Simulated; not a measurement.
# Cd4P6Cl2, PBE with spin-orbit coupling: a self-consistent calculation at fixed positions

Program: an electronic-structure code (development build), plane waves with its own PAW datasets. The cell is strained, with displaced atoms. It was generated, and needn't be a real material.

## Input

Lengths are in Å, energies in eV and positions fractional. Keys for the starting density, mixing and convergence are left out.

```yaml
crystal:
  lattice:
    - [3.900901, 4.346612, -0.025025]
    - [3.882265, -4.330081, 0.020404]
    - [1.386774, 0.040458, -7.289158]
  atoms:
    - { symbol: Cd, position: [0.153068, 0.869452, 0.998737] }
    - { symbol: Cd, position: [0.851523, 0.146681, 0.514151] }
    - { symbol: Cd, position: [0.65807, 0.35905, 0.906855] }
    - { symbol: Cd, position: [0.350008, 0.641433, 0.420091] }
    - { symbol: P, position: [0.162678, 0.066499, 0.675872] }
    - { symbol: P, position: [0.052588, 0.163843, 0.171842] }
    - { symbol: P, position: [0.036973, 0.432909, 0.964954] }
    - { symbol: P, position: [0.437035, 0.036129, 0.469207] }
    - { symbol: P, position: [0.406413, 0.315264, 0.24516] }
    - { symbol: P, position: [0.318306, 0.401459, 0.736528] }
    - { symbol: Cl, position: [0.607907, 0.897854, 0.017015] }
    - { symbol: Cl, position: [0.900685, 0.597705, 0.507573] }
kpoints:
  mp_grid: { grid: [3, 3, 3], shift: [0.5, 0.0, 0.0] }
magnetization:
  noncollinear: true
  spin_orbit: true
scf:
  occupations: { method: fermi_dirac, width: 0.0677 }
hamiltonian:
  pseudopotentials: { kind: paw_fr }
  xc: pbe
basis:
  ecutwfc: 420
```

## Result

- Free energy: -39724.6742 eV per cell, -3310.3895 eV per atom (its zero depends on the PAW datasets)
- Energy extrapolated to zero smearing: -39724.6742 eV per cell
- Valence electrons: 124
- k-points at the start of the run: 14
- Spin: spinor wavefunctions, with every site's spin moment under 0.01 μB

Electrons near each atom are the smooth valence density's integral over a sphere (radii in Å: Cd 1.40, P 1.39, Cl 1.28). The spheres may overlap, only waves up to 11 Å⁻¹ are summed, and the values aren't ionic charges.

| Atom | Electrons |
|---|---|
| Cd 1 | 18.90 |
| Cd 2 | 18.88 |
| Cd 3 | 18.90 |
| Cd 4 | 18.95 |
| P 5 | 5.02 |
| P 6 | 4.91 |
| P 7 | 5.00 |
| P 8 | 4.97 |
| P 9 | 4.68 |
| P 10 | 4.80 |
| Cl 11 | 6.21 |
| Cl 12 | 6.23 |

Long-wave Fourier components of the smooth valence density, as its integral over the cell times exp(-iG·r), in electrons:

| h k l | d, Å | Re | Im |
|---|---|---|---|
| 0 0 1 | 7.288 | -0.89 | 2.85 |
| 1 0 0 | 5.742 | 1.78 | -4.98 |
| 0 1 0 | 5.730 | 1.34 | -7.01 |
| 1 0 1 | 4.874 | -13.4 | 0.98 |
| 0 1 1 | 4.829 | 16.4 | 0.24 |
| 1 -1 0 | 4.338 | -14.7 | 0.23 |
| 0 1 -1 | 4.238 | -8.10 | 3.85 |
| 1 0 -1 | 4.218 | 11.0 | -4.41 |
| 1 1 0 | 3.823 | 46.7 | -3.63 |
| 1 -1 1 | 3.745 | 15.0 | -42.5 |
| 1 -1 -1 | 3.711 | -13.1 | -40.7 |
| 1 1 1 | 3.681 | 0.77 | -1.88 |
| 0 0 2 | 3.644 | 49.2 | 20.1 |
| 1 0 2 | 3.306 | 9.84 | -11.3 |

This state isn't known to be the ground state.
